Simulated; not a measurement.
# Np2Cl6, a composed functional: a self-consistent calculation at fixed positions

Program: an electronic-structure code (development build), plane waves with its own PAW datasets. The cell matches entry 1536866 of the Crystallography Open Database, at 1.003 times its volume per atom.

## Input

Lengths are in Å, energies in eV and positions fractional. Keys for the starting density, mixing and convergence are left out.

```yaml
crystal:
  lattice:
    - [7.41316663, 0.0, 0.0]
    - [-3.70658332, 6.41999251, 0.0]
    - [0.0, 0.0, 4.27771249]
  atoms:
    - { symbol: Np, position: [0.3333, 0.6667, 0.25] }
    - { symbol: Np, position: [0.6666, 0.3333, 0.75] }
    - { symbol: Cl, position: [0.375, 0.292, 0.25] }
    - { symbol: Cl, position: [0.083, 0.375, 0.75] }
    - { symbol: Cl, position: [0.708, 0.083, 0.25] }
    - { symbol: Cl, position: [0.625, 0.708, 0.75] }
    - { symbol: Cl, position: [0.917, 0.625, 0.25] }
    - { symbol: Cl, position: [0.292, 0.917, 0.75] }
kpoints:
  mp_grid: { grid: [3, 3, 4], shift: [0.0, 0.0, 0.5] }
magnetization:
  spin_polarized: false
scf:
  occupations: { method: cold, width: 0.0266 }
  lower_state_search: standard
hamiltonian:
  pseudopotentials: { kind: paw }
  xc: { exchange: r2scan, correlation: pbe }
basis:
  ecutwfc: 500
```

## Result

- Free energy: -35655.4352 eV per cell, -4456.9294 eV per atom (its zero depends on the PAW datasets)
- Energy extrapolated to zero smearing: -35655.4352 eV per cell
- Valence electrons: 72
- k-points at the start of the run: 10
- Spin: not polarised

Electrons near each atom are the smooth valence density's integral over a sphere (radii in Å: Np 1.40, Cl 1.28). The spheres may overlap, only waves up to 11 Å⁻¹ are summed, and the values aren't ionic charges.

| Atom | Electrons |
|---|---|
| Np 1 | 11.88 |
| Np 2 | 11.88 |
| Cl 3 | 6.28 |
| Cl 4 | 6.28 |
| Cl 5 | 6.28 |
| Cl 6 | 6.28 |
| Cl 7 | 6.28 |
| Cl 8 | 6.28 |

Long-wave Fourier components of the smooth valence density, as the integral over the cell of the density times exp(-iG·r), in electrons:

| h k l | d, Å | Re | Im |
|---|---|---|---|
| 0 1 0 | 6.420 | -13.1 | 0.00 |
| 1 -1 0 | 6.420 | -13.1 | 0.00 |
| 1 0 0 | 6.420 | -13.1 | 0.00 |
| 1 -2 0 | 3.707 | 5.92 | 0.01 |
| 1 1 0 | 3.707 | 5.92 | 0.01 |
| 2 -1 0 | 3.707 | 5.92 | 0.01 |
| 0 1 1 | 3.560 | 7.30 | 0.00 |
| 0 1 -1 | 3.560 | -7.30 | 0.00 |
| 1 -1 1 | 3.560 | 7.30 | 0.00 |
| 1 -1 -1 | 3.560 | -7.30 | 0.00 |
| 1 0 1 | 3.560 | -7.30 | 0.00 |
| 1 0 -1 | 3.560 | 7.30 | 0.00 |
| 0 2 0 | 3.210 | -9.75 | 0.00 |
| 2 -2 0 | 3.210 | -9.74 | 0.00 |

This state isn't known to be the ground state.
